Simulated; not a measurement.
# NbF6Cs2, a composed functional: a self-consistent calculation at fixed positions

Program: an electronic-structure code (development build), plane waves with its own PAW datasets. The cell is strained, with displaced atoms. It was generated, and needn't be a real material.

## Input

Lengths are in Å, energies in eV and positions fractional. Keys for the starting density, mixing and convergence are left out.

```yaml
crystal:
  lattice:
    - [3.193014, 5.531119, 0.010245]
    - [-3.199005, 5.534578, 0.004597]
    - [0.004437, 0.006732, 5.013475]
  atoms:
    - { symbol: Nb, position: [0.996242, 0.999229, 0.012009] }
    - { symbol: F, position: [0.145908, 0.723277, 0.202207] }
    - { symbol: F, position: [0.13813, 0.132542, 0.195352] }
    - { symbol: F, position: [0.73117, 0.132469, 0.196597] }
    - { symbol: F, position: [0.870946, 0.270775, 0.809555] }
    - { symbol: F, position: [0.281557, 0.862475, 0.80316] }
    - { symbol: F, position: [0.864001, 0.86802, 0.799635] }
    - { symbol: Cs, position: [0.336807, 0.341283, 0.685082] }
    - { symbol: Cs, position: [0.683562, 0.652039, 0.309514] }
kpoints:
  mp_grid: { grid: [3, 3, 4], shift: [0.0, 0.0, 0.0] }
magnetization:
  spin_polarized: false
scf:
  occupations: { method: fermi_dirac, width: 0.0195 }
  lower_state_search: "off"
hamiltonian:
  pseudopotentials: { kind: paw }
  xc: { exchange: { rpw86: 0.27, rpbe: 0.73 }, correlation: pbesol }
basis:
  ecutwfc: 420
```

## Result

- Free energy: -20868.1381 eV per cell, -2318.6820 eV per atom (its zero depends on the PAW datasets)
- Energy extrapolated to zero smearing: -20868.1302 eV per cell
- Valence electrons: 73
- k-points at the start of the run: 19
- Spin: not polarised

Electrons near each atom are the smooth valence density's integral over a sphere (radii in Å: Nb 1.40, F 0.96, Cs 1.40). The spheres may overlap, only waves up to 11 Å⁻¹ are summed, and the values aren't ionic charges.

| Atom | Electrons |
|---|---|
| Nb 1 | 14.04 |
| F 2 | 6.84 |
| F 3 | 6.85 |
| F 4 | 6.89 |
| F 5 | 6.83 |
| F 6 | 6.79 |
| F 7 | 6.83 |
| Cs 8 | 6.69 |
| Cs 9 | 6.69 |

Long-wave Fourier components of the smooth valence density, as its integral over the cell times exp(-iG·r), in electrons:

| h k l | d, Å | Re | Im |
|---|---|---|---|
| 0 1 0 | 5.537 | 18.9 | 0.04 |
| 1 1 0 | 5.533 | 19.8 | 0.00 |
| 1 0 0 | 5.532 | 19.5 | 0.12 |
| 0 0 1 | 5.013 | 18.0 | -0.81 |
| 1 0 1 | 3.720 | 15.0 | -0.76 |
| 1 1 1 | 3.720 | 13.4 | -1.37 |
| 0 1 -1 | 3.717 | 13.7 | -0.08 |
| 0 1 1 | 3.716 | 15.3 | -0.59 |
| 1 1 -1 | 3.710 | 15.0 | 0.16 |
| 1 0 -1 | 3.710 | 13.2 | 1.31 |
| 1 2 0 | 3.196 | 6.39 | 0.24 |
| 1 -1 0 | 3.196 | 6.01 | 0.72 |
| 2 1 0 | 3.193 | 5.96 | -0.58 |
| 0 2 0 | 2.769 | -8.04 | -0.41 |

This state isn't known to be the ground state.
